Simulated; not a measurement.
# BaY2NiO5, HSE06: a self-consistent calculation at fixed positions

Program: an electronic-structure code (development build), plane waves with its own PAW datasets. The cell is strained, with displaced atoms. It was generated, and needn't be a real material.

## Input

Lengths are in Å, energies in eV and positions fractional. Keys for the starting density, mixing and convergence are left out.

```yaml
crystal:
  lattice:
    - [0.006442, 5.925126, -0.036729]
    - [3.769325, 0.004206, 0.047021]
    - [1.817101, 3.000761, -5.477681]
  atoms:
    - { symbol: Ba, position: [0.534336, 0.036204, 0.993328] }
    - { symbol: "Y", position: [0.1726, 0.178846, 0.608672] }
    - { symbol: "Y", position: [0.798077, 0.838837, 0.384252] }
    - { symbol: Ni, position: [0.032433, 0.518958, 0.971145] }
    - { symbol: O, position: [0.385613, 0.688261, 0.664861] }
    - { symbol: O, position: [0.872129, 0.656059, 0.713185] }
    - { symbol: O, position: [0.600969, 0.367404, 0.297151] }
    - { symbol: O, position: [0.084235, 0.323399, 0.295987] }
    - { symbol: O, position: [0.043793, 0.998509, 0.959766] }
kpoints:
  mp_grid: { grid: [2, 4, 2], shift: [0, 0, 0] }
magnetization:
  spin_polarized: false
scf:
  occupations: { method: fermi_dirac }
hamiltonian:
  pseudopotentials: { kind: paw }
  xc: hse06
basis:
  ecutwfc: 420
```

## Result

The hybrid ran on the mesh above. Its free energy and density were then corrected to a 4×5×4 mesh, by adding the change that a PBE run showed between the two meshes.

- Free energy: -22341.1948 eV per cell, -2482.3550 eV per atom (its zero depends on the PAW datasets)
- Valence electrons: 80
- k-points at the start of the run: 12
- Spin: not polarised

Electrons near each atom are the smooth valence density's integral over a sphere (radii in Å: Ba 1.40, Y 1.40, Ni 1.38, O 0.95). The spheres may overlap, only waves up to 11 Å⁻¹ are summed, and the values aren't ionic charges.

| Atom | Electrons |
|---|---|
| Ba 1 | 7.38 |
| Y 2 | 9.30 |
| Y 3 | 8.99 |
| Ni 4 | 18.15 |
| O 5 | 5.73 |
| O 6 | 5.72 |
| O 7 | 5.69 |
| O 8 | 5.71 |
| O 9 | 5.93 |

Long-wave Fourier components of the smooth valence density, as its integral over the cell times exp(-iG·r), in electrons:

| h k l | d, Å | Re | Im |
|---|---|---|---|
| 0 0 1 | 5.481 | 8.11 | 3.87 |
| 1 0 1 | 5.240 | 21.0 | 1.92 |
| 1 0 0 | 5.184 | 20.8 | -1.95 |
| 0 1 0 | 3.592 | -9.40 | 0.97 |
| 0 1 1 | 3.536 | -15.6 | -0.40 |
| 1 1 1 | 3.183 | -3.34 | 3.84 |
| 1 -1 0 | 3.176 | -1.66 | 1.29 |
| 1 0 2 | 3.128 | 2.11 | 2.33 |
| 1 0 -1 | 3.092 | 4.67 | -6.43 |
| 2 0 1 | 2.962 | 13.0 | -7.50 |
| 1 -1 1 | 2.783 | -17.3 | -4.82 |
| 1 1 0 | 2.770 | -16.7 | 1.28 |
| 0 0 2 | 2.741 | 7.07 | 6.03 |
| 1 1 2 | 2.735 | -18.8 | 1.28 |

This state isn't known to be the ground state.
